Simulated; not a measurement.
# Gd3CoC4, PBE +U: a self-consistent calculation at fixed positions

Program: an electronic-structure code (development build), plane waves with its own PAW datasets. The cell is a known structure type with other elements put in, then strained and with its atoms displaced. It was generated, and needn't be a real material.

## Input

Lengths are in Å, energies in eV and positions fractional. Keys for the starting density, mixing and convergence are left out.

```yaml
crystal:
  lattice:
    - [-0.01231, 4.714796, -0.033523]
    - [3.551406, -0.009523, -0.043862]
    - [1.847282, 2.398597, -6.502291]
  atoms:
    - { symbol: Gd, position: [0.00895, 0.502208, 0.996453] }
    - { symbol: Gd, position: [0.689923, 0.685948, 0.631899] }
    - { symbol: Gd, position: [0.29924, 0.320247, 0.370197] }
    - { symbol: Co, position: [0.507679, 0.006111, 0.988665] }
    - { symbol: C, position: [0.042427, 0.874953, 0.249091] }
    - { symbol: C, position: [0.729346, 0.89568, 0.233349] }
    - { symbol: C, position: [0.958656, 0.118798, 0.749671] }
    - { symbol: C, position: [0.282669, 0.150307, 0.753065] }
kpoints:
  mp_grid: { grid: [4, 5, 3], shift: [0.0, 0.5, 0.5] }
magnetization:
  spin_polarized: true
scf:
  occupations: { method: fermi_dirac }
hamiltonian:
  pseudopotentials: { kind: paw }
  xc: pbe
  hubbard:
    projectors: all-electron-ortho-atomic
    sites:
      - { species: Co, l: d, u_eff: 1.34 }
      - { species: Gd, l: f, u_eff: 4.59 }
basis:
  ecutwfc: 420
```

## Result

- Free energy: -34125.5667 eV per cell, -4265.6958 eV per atom (its zero depends on the PAW datasets)
- Energy extrapolated to zero smearing: -34125.5074 eV per cell
- Valence electrons: 87
- k-points at the start of the run: 31
- Spin: collinear
- Total spin moment of the cell: about 21.5 μB

Electrons near each atom are the smooth valence density's integral over a sphere (radii in Å: Gd 1.40, Co 1.39, C 1.06). The spheres may overlap, only waves up to 11 Å⁻¹ are summed, and the values aren't ionic charges. The spin moments are the program's own, from other spheres that don't overlap.

| Atom | Electrons | Spin moment, μB |
|---|---|---|
| Gd 1 | 16.06 | 6.89 |
| Gd 2 | 15.94 | 6.93 |
| Gd 3 | 15.91 | 6.93 |
| Co 4 | 16.81 | 0.08 |
| C 5 | 3.98 | -0.02 |
| C 6 | 3.93 | -0.02 |
| C 7 | 3.96 | -0.03 |
| C 8 | 3.94 | -0.03 |

Long-wave Fourier components of the smooth valence density, as its integral over the cell times exp(-iG·r), in electrons:

| h k l | d, Å | Re | Im |
|---|---|---|---|
| 0 0 1 | 6.462 | 10.7 | 1.64 |
| 1 0 1 | 4.449 | -9.16 | -1.12 |
| 1 0 0 | 4.409 | -5.26 | -0.34 |
| 0 1 1 | 3.445 | 0.52 | 0.24 |
| 0 1 0 | 3.402 | -0.14 | -0.63 |
| 0 0 2 | 3.231 | 12.3 | 1.90 |
| 1 0 2 | 3.203 | 15.9 | -0.87 |
| 1 0 -1 | 3.158 | 14.4 | 1.90 |
| 1 -1 0 | 2.844 | 2.55 | 1.83 |
| 1 1 1 | 2.829 | 2.03 | 0.54 |
| 0 1 2 | 2.773 | 14.6 | 0.44 |
| 0 1 -1 | 2.708 | 14.5 | -0.70 |
| 1 1 2 | 2.618 | -32.5 | -0.91 |
| 1 -1 -1 | 2.613 | -33.9 | 0.40 |

This state isn't known to be the ground state.
